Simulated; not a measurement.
# Mg3Au3Tb3, a composed functional: a self-consistent calculation at fixed positions

Program: an electronic-structure code (development build), plane waves with its own PAW datasets. The cell is a known structure type with other elements put in, at an estimated volume. It was generated, and needn't be a real material.

## Input

Lengths are in Å, energies in eV and positions fractional. Keys for the starting density, mixing and convergence are left out.

```yaml
crystal:
  lattice:
    - [3.764074, 6.519568, 0.0]
    - [-3.764074, 6.519568, 0.0]
    - [0.0, 0.0, 4.108082]
  atoms:
    - { symbol: Mg, position: [0.754, 0.246, 0.5] }
    - { symbol: Mg, position: [0.246, 0.0, 0.5] }
    - { symbol: Mg, position: [0.0, 0.754, 0.5] }
    - { symbol: Au, position: [0.0, 0.0, 0.0] }
    - { symbol: Au, position: [0.3333, 0.3334, 0.5] }
    - { symbol: Au, position: [0.6667, 0.6666, 0.5] }
    - { symbol: Tb, position: [0.4125, 0.5875, 0.0] }
    - { symbol: Tb, position: [0.5875, 0.0, 0.0] }
    - { symbol: Tb, position: [0.0, 0.4125, 0.0] }
kpoints:
  mp_grid: { grid: [3, 3, 5], shift: [0.0, 0.0, 0.0] }
magnetization:
  spin_polarized: false
scf:
  occupations: { method: cold, width: 0.1515 }
  lower_state_search: "off"
hamiltonian:
  pseudopotentials: { kind: paw }
  xc: { exchange: rpw86, correlation: vwn5 }
basis:
  ecutwfc: 420
```

## Result

- Free energy: -76050.5807 eV per cell, -8450.0645 eV per atom (its zero depends on the PAW datasets)
- Energy extrapolated to zero smearing: -76050.5805 eV per cell
- Valence electrons: 144
- k-points at the start of the run: 12
- Spin: not polarised

Electrons near each atom are the smooth valence density's integral over a sphere (radii in Å: Mg 1.40, Au 1.40, Tb 1.40). The spheres may overlap, only waves up to 11 Å⁻¹ are summed, and the values aren't ionic charges.

| Atom | Electrons |
|---|---|
| Mg 1 | 9.08 |
| Mg 2 | 9.08 |
| Mg 3 | 9.08 |
| Au 4 | 18.05 |
| Au 5 | 18.01 |
| Au 6 | 18.01 |
| Tb 7 | 16.92 |
| Tb 8 | 16.91 |
| Tb 9 | 16.92 |

Long-wave Fourier components of the smooth valence density, as its integral over the cell times exp(-iG·r), in electrons:

| h k l | d, Å | Re | Im |
|---|---|---|---|
| 1 1 0 | 6.520 | -2.23 | -0.01 |
| 1 0 0 | 6.520 | -2.23 | -0.01 |
| 0 1 0 | 6.520 | -2.24 | 0.00 |
| 0 0 1 | 4.108 | 3.71 | 0.00 |
| 2 1 0 | 3.764 | 17.2 | -10.9 |
| 1 -1 0 | 3.764 | 17.3 | 10.9 |
| 1 2 0 | 3.764 | 17.3 | 10.9 |
| 1 0 1 | 3.476 | 9.38 | 0.00 |
| 1 0 -1 | 3.476 | 9.38 | 0.00 |
| 1 1 1 | 3.476 | 9.38 | 0.00 |
| 1 1 -1 | 3.476 | 9.38 | 0.00 |
| 0 1 1 | 3.476 | 9.40 | 0.00 |
| 0 1 -1 | 3.476 | 9.40 | 0.00 |
| 2 2 0 | 3.260 | 16.3 | 0.01 |

A later search on this cell and these settings reached a state 83 meV per atom lower, so the state above isn't the ground state.
